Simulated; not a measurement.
# Pd4Sb3Te4, r2SCAN: a self-consistent calculation at fixed positions

Program: an electronic-structure code (development build), plane waves with its own PAW datasets. The cell is a crystal's, with a point defect. It was generated, and needn't be a real material.

## Input

Lengths are in Å, energies in eV and positions fractional. Keys for the starting density, mixing and convergence are left out.

```yaml
crystal:
  lattice:
    - [6.487332, 0.067885, -0.02025]
    - [0.067885, 6.531536, -0.03706]
    - [-0.02025, -0.03706, 6.611195]
  atoms:
    - { symbol: Pd, position: [0.037521, 0.970095, 0.987449] }
    - { symbol: Pd, position: [0.530979, 0.066784, 0.528158] }
    - { symbol: Pd, position: [0.455429, 0.4968, 0.003166] }
    - { symbol: Pd, position: [0.036087, 0.502936, 0.551469] }
    - { symbol: Sb, position: [0.637385, 0.604544, 0.630401] }
    - { symbol: Sb, position: [0.110606, 0.846034, 0.380211] }
    - { symbol: Sb, position: [0.385702, 0.111213, 0.889554] }
    - { symbol: Te, position: [0.368164, 0.392676, 0.405975] }
    - { symbol: Te, position: [0.094917, 0.624422, 0.888397] }
    - { symbol: Te, position: [0.850172, 0.089122, 0.648771] }
    - { symbol: Te, position: [0.579183, 0.926189, 0.114061] }
kpoints:
  mp_grid: { grid: [3, 3, 3], shift: [0.5, 0.5, 0.0] }
magnetization:
  spin_polarized: false
scf:
  occupations: { method: fermi_dirac }
  lower_state_search: "off"
hamiltonian:
  pseudopotentials: { kind: paw }
  xc: r2scan
basis:
  ecutwfc: 500
```

## Result

- Free energy: -75416.7227 eV per cell, -6856.0657 eV per atom (its zero depends on the PAW datasets)
- Energy extrapolated to zero smearing: -75416.6043 eV per cell
- Valence electrons: 181
- k-points at the start of the run: 14
- Spin: not polarised

Electrons near each atom are the smooth valence density's integral over a sphere (radii in Å: Pd 1.40, Sb 1.40, Te 1.40). The spheres may overlap, only waves up to 11 Å⁻¹ are summed, and the values aren't ionic charges.

| Atom | Electrons |
|---|---|
| Pd 1 | 17.54 |
| Pd 2 | 17.74 |
| Pd 3 | 17.29 |
| Pd 4 | 17.63 |
| Sb 5 | 13.06 |
| Sb 6 | 13.04 |
| Sb 7 | 13.52 |
| Te 8 | 14.33 |
| Te 9 | 14.35 |
| Te 10 | 14.38 |
| Te 11 | 14.38 |

Long-wave Fourier components of the smooth valence density, as its integral over the cell times exp(-iG·r), in electrons:

| h k l | d, Å | Re | Im |
|---|---|---|---|
| 0 0 1 | 6.611 | -6.02 | 21.4 |
| 0 1 0 | 6.530 | 8.87 | 6.68 |
| 1 0 0 | 6.486 | -10.2 | -16.0 |
| 0 1 -1 | 4.672 | 6.28 | 17.4 |
| 1 1 0 | 4.651 | 0.18 | 36.8 |
| 1 0 -1 | 4.644 | 5.49 | -23.5 |
| 0 1 1 | 4.620 | 18.0 | 6.26 |
| 1 0 1 | 4.616 | -15.7 | -2.34 |
| 1 -1 0 | 4.555 | 1.18 | -5.74 |
| 1 1 -1 | 3.826 | 13.9 | -0.99 |
| 1 1 1 | 3.782 | 20.7 | -10.2 |
| 1 -1 1 | 3.757 | 21.3 | -10.4 |
| 1 -1 -1 | 3.744 | 20.1 | 3.70 |
| 0 0 2 | 3.305 | 52.3 | -1.45 |

This state isn't known to be the ground state.
